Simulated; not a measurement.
# Rh4C8Ce4, a composed functional: a self-consistent calculation at fixed positions

Program: an electronic-structure code (development build), plane waves with its own PAW datasets. The cell matches entry 4002638 of the Crystallography Open Database, at 1.019 times its volume per atom.

## Input

Lengths are in Å, energies in eV and positions fractional. Keys for the starting density, mixing and convergence are left out.

```yaml
crystal:
  lattice:
    - [3.948755, 0.0, 0.0]
    - [0.0, 3.948755, 0.0]
    - [0.0, 0.0, 15.354314]
  atoms:
    - { symbol: Rh, position: [0.148, 0.1533, 0.594] }
    - { symbol: Rh, position: [0.8467, 0.148, 0.344] }
    - { symbol: Rh, position: [0.852, 0.8467, 0.094] }
    - { symbol: Rh, position: [0.1533, 0.852, 0.844] }
    - { symbol: C, position: [0.145, 0.165, 0.4605] }
    - { symbol: C, position: [0.835, 0.145, 0.2105] }
    - { symbol: C, position: [0.855, 0.835, 0.9605] }
    - { symbol: C, position: [0.165, 0.855, 0.7105] }
    - { symbol: C, position: [0.15, 0.647, 0.637] }
    - { symbol: C, position: [0.353, 0.15, 0.387] }
    - { symbol: C, position: [0.85, 0.353, 0.137] }
    - { symbol: C, position: [0.647, 0.85, 0.887] }
    - { symbol: Ce, position: [0.3485, 0.3517, 0.0] }
    - { symbol: Ce, position: [0.6483, 0.3485, 0.75] }
    - { symbol: Ce, position: [0.6515, 0.6483, 0.5] }
    - { symbol: Ce, position: [0.3517, 0.6515, 0.25] }
kpoints:
  mp_grid: { grid: [5, 5, 2], shift: [0.0, 0.0, 0.0] }
magnetization:
  spin_polarized: false
scf:
  occupations: { method: fermi_dirac }
  lower_state_search: "off"
hamiltonian:
  pseudopotentials: { kind: paw }
  xc: { exchange: pbe, correlation: pbe }
basis:
  ecutwfc: 420
```

## Result

- Free energy: -53926.0865 eV per cell, -3370.3804 eV per atom (its zero depends on the PAW datasets)
- Energy extrapolated to zero smearing: -53925.6301 eV per cell
- Valence electrons: 148
- k-points at the start of the run: 14
- Spin: not polarised

Electrons near each atom are the smooth valence density's integral over a sphere (radii in Å: Rh 1.40, C 1.06, Ce 1.40). The spheres may overlap, only waves up to 11 Å⁻¹ are summed, and the values aren't ionic charges.

| Atom | Electrons |
|---|---|
| Rh 1 | 16.71 |
| Rh 2 | 16.71 |
| Rh 3 | 16.71 |
| Rh 4 | 16.71 |
| C 5 | 4.16 |
| C 6 | 4.16 |
| C 7 | 4.16 |
| C 8 | 4.16 |
| C 9 | 4.15 |
| C 10 | 4.15 |
| C 11 | 4.15 |
| C 12 | 4.15 |
| Ce 13 | 9.30 |
| Ce 14 | 9.30 |
| Ce 15 | 9.30 |
| Ce 16 | 9.30 |

Long-wave Fourier components of the smooth valence density, as the integral over the cell of the density times exp(-iG·r), in electrons:

| h k l | d, Å | Re | Im |
|---|---|---|---|
| 0 1 0 | 3.949 | 20.9 | 0.00 |
| 1 0 0 | 3.949 | 20.9 | 0.00 |
| 0 0 4 | 3.839 | -15.0 | -22.9 |
| 0 1 1 | 3.824 | -6.86 | 22.6 |
| 0 1 -1 | 3.824 | 6.86 | 22.6 |
| 1 0 1 | 3.824 | 22.6 | 6.86 |
| 1 0 -1 | 3.824 | -22.6 | 6.86 |
| 0 1 2 | 3.511 | 0.01 | 6.73 |
| 0 1 -2 | 3.511 | 0.01 | -6.73 |
| 1 0 2 | 3.511 | -0.01 | -6.73 |
| 1 0 -2 | 3.511 | -0.01 | 6.73 |
| 0 1 3 | 3.126 | 0.98 | -22.0 |
| 0 1 -3 | 3.126 | -0.98 | -22.0 |
| 1 0 3 | 3.126 | 22.0 | 0.98 |

This state isn't known to be the ground state. Spin polarisation was switched off, and a magnetic state may lie much lower.
